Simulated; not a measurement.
# Cd2Cu2F8, a composed functional: a self-consistent calculation at fixed positions

Program: an electronic-structure code (development build), plane waves with its own PAW datasets. The cell is a slab in vacuum. It was generated, and needn't be a real material.

## Input

Lengths are in Å, energies in eV and positions fractional. Keys for the starting density, mixing and convergence are left out.

```yaml
crystal:
  lattice:
    - [6.316717, 0.0, 0.0]
    - [-2.194073, 4.838096, 0.0]
    - [0.0, 0.0, 14.807485]
  atoms:
    - { symbol: Cd, position: [0.546829, 0.780972, 0.04203] }
    - { symbol: Cd, position: [0.767959, 0.379498, 0.200029] }
    - { symbol: Cu, position: [0.383738, 0.690681, 0.282453] }
    - { symbol: Cu, position: [0.15708, 0.074027, 0.116571] }
    - { symbol: F, position: [0.819717, 0.592337, 0.058487] }
    - { symbol: F, position: [0.886526, 0.130064, 0.097457] }
    - { symbol: F, position: [0.094463, 0.366432, 0.260054] }
    - { symbol: F, position: [0.042926, 0.821929, 0.215321] }
    - { symbol: F, position: [0.429768, 0.035552, 0.131373] }
    - { symbol: F, position: [0.489997, 0.552451, 0.179018] }
    - { symbol: F, position: [0.277857, 0.311973, 0.021535] }
    - { symbol: F, position: [0.644666, 0.013373, 0.295801] }
kpoints:
  mp_grid: { grid: [3, 4, 1], shift: [0.5, 0.5, 0.0] }
magnetization:
  spin_polarized: false
scf:
  occupations: { method: fermi_dirac }
  lower_state_search: "off"
hamiltonian:
  pseudopotentials: { kind: paw }
  xc: { exchange: r2scan, correlation: pbe }
basis:
  ecutwfc: 500
```

## Result

- Free energy: -36273.0265 eV per cell, -3022.7522 eV per atom (its zero depends on the PAW datasets)
- Energy extrapolated to zero smearing: -36272.8999 eV per cell
- Valence electrons: 134
- k-points at the start of the run: 6
- Spin: not polarised

Electrons near each atom are the smooth valence density's integral over a sphere (radii in Å: Cd 1.40, Cu 1.40, F 0.96). The spheres may overlap, only waves up to 11 Å⁻¹ are summed, and the values aren't ionic charges.

| Atom | Electrons |
|---|---|
| Cd 1 | 18.38 |
| Cd 2 | 18.49 |
| Cu 3 | 18.64 |
| Cu 4 | 19.21 |
| F 5 | 6.70 |
| F 6 | 6.74 |
| F 7 | 6.72 |
| F 8 | 6.71 |
| F 9 | 6.76 |
| F 10 | 6.75 |
| F 11 | 6.73 |
| F 12 | 6.73 |

Long-wave Fourier components of the smooth valence density, as its integral over the cell times exp(-iG·r), in electrons:

| h k l | d, Å | Re | Im |
|---|---|---|---|
| 0 0 1 | 14.807 | 60.9 | -93.8 |
| 0 0 2 | 7.404 | -23.1 | -54.0 |
| 1 0 0 | 5.753 | -15.8 | -3.07 |
| 1 0 1 | 5.362 | -6.84 | 8.13 |
| 1 0 -1 | 5.362 | -2.52 | -6.56 |
| 0 0 3 | 4.936 | -3.92 | -3.28 |
| 0 1 0 | 4.838 | 1.50 | 6.74 |
| 1 -1 0 | 4.808 | 1.95 | 17.7 |
| 0 1 1 | 4.599 | 10.7 | 1.07 |
| 0 1 -1 | 4.599 | 5.49 | -3.93 |
| 1 -1 1 | 4.573 | 27.1 | 7.44 |
| 1 -1 -1 | 4.573 | 7.95 | -9.57 |
| 1 0 2 | 4.543 | -0.38 | -5.71 |
| 1 0 -2 | 4.543 | -5.94 | 7.08 |

This state isn't known to be the ground state.
